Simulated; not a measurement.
# Hg2Cu2Al8Gd4, r2SCAN: a self-consistent calculation at fixed positions

Program: an electronic-structure code (development build), plane waves with its own PAW datasets. The cell is a known structure type with other elements put in, at an estimated volume. It was generated, and needn't be a real material.

## Input

Lengths are in Å, energies in eV and positions fractional. Keys for the starting density, mixing and convergence are left out.

```yaml
crystal:
  lattice:
    - [3.72338, 0.0, 0.0]
    - [1.86169, -6.371792, 0.0]
    - [0.0, 0.0, -12.906607]
  atoms:
    - { symbol: Hg, position: [0.10992, 0.78016, 0.75] }
    - { symbol: Hg, position: [0.89008, 0.21984, 0.25] }
    - { symbol: Cu, position: [0.83736, 0.32528, 0.75] }
    - { symbol: Cu, position: [0.16264, 0.67472, 0.25] }
    - { symbol: Al, position: [0.0, 0.0, 0.0] }
    - { symbol: Al, position: [0.0, 0.0, 0.5] }
    - { symbol: Gd, position: [0.36565, 0.2687, 0.93689] }
    - { symbol: Gd, position: [0.63435, 0.7313, 0.43689] }
    - { symbol: Gd, position: [0.63435, 0.7313, 0.06311] }
    - { symbol: Gd, position: [0.36565, 0.2687, 0.56311] }
    - { symbol: Al, position: [0.43027, 0.13946, 0.75] }
    - { symbol: Al, position: [0.56973, 0.86054, 0.25] }
    - { symbol: Al, position: [0.26354, 0.47292, 0.38928] }
    - { symbol: Al, position: [0.73646, 0.52708, 0.88928] }
    - { symbol: Al, position: [0.73646, 0.52708, 0.61072] }
    - { symbol: Al, position: [0.26354, 0.47292, 0.11072] }
kpoints:
  mp_grid: { grid: [5, 3, 2], shift: [0.5, 0.0, 0.5] }
magnetization:
  spin_polarized: false
scf:
  occupations: { method: fermi_dirac, width: 0.032 }
  lower_state_search: standard
hamiltonian:
  pseudopotentials: { kind: paw }
  xc: r2scan
basis:
  ecutwfc: 500
```

## Result

- Free energy: -82578.2112 eV per cell, -5161.1382 eV per atom (its zero depends on the PAW datasets)
- Energy extrapolated to zero smearing: -82578.1879 eV per cell
- Valence electrons: 174
- k-points at the start of the run: 8
- Spin: not polarised

Electrons near each atom are the smooth valence density's integral over a sphere (radii in Å: Hg 1.40, Cu 1.40, Al 1.40, Gd 1.40). The spheres may overlap, only waves up to 11 Å⁻¹ are summed, and the values aren't ionic charges.

| Atom | Electrons |
|---|---|
| Hg 1 | 18.54 |
| Hg 2 | 18.54 |
| Cu 3 | 19.22 |
| Cu 4 | 19.22 |
| Al 5 | 2.20 |
| Al 6 | 2.20 |
| Gd 7 | 16.41 |
| Gd 8 | 16.41 |
| Gd 9 | 16.41 |
| Gd 10 | 16.41 |
| Al 11 | 2.50 |
| Al 12 | 2.50 |
| Al 13 | 2.43 |
| Al 14 | 2.43 |
| Al 15 | 2.43 |
| Al 16 | 2.43 |

Long-wave Fourier components of the smooth valence density, as its integral over the cell times exp(-iG·r), in electrons:

| h k l | d, Å | Re | Im |
|---|---|---|---|
| 0 0 2 | 6.453 | -25.6 | 0.00 |
| 0 1 0 | 6.372 | -18.4 | 0.00 |
| 0 1 1 | 5.713 | 22.7 | 0.00 |
| 0 1 -1 | 5.713 | -22.7 | 0.00 |
| 0 1 2 | 4.534 | 4.56 | 0.00 |
| 0 1 -2 | 4.534 | 4.56 | 0.00 |
| 1 0 0 | 3.574 | 6.24 | 0.00 |
| 1 1 0 | 3.574 | 6.24 | 0.00 |
| 0 1 3 | 3.566 | 42.7 | 0.00 |
| 0 1 -3 | 3.566 | -42.7 | 0.00 |
| 1 0 1 | 3.444 | 3.54 | 0.00 |
| 1 0 -1 | 3.444 | -3.54 | 0.00 |
| 1 1 1 | 3.444 | -3.55 | 0.00 |
| 1 1 -1 | 3.444 | 3.55 | 0.00 |

This state isn't known to be the ground state.
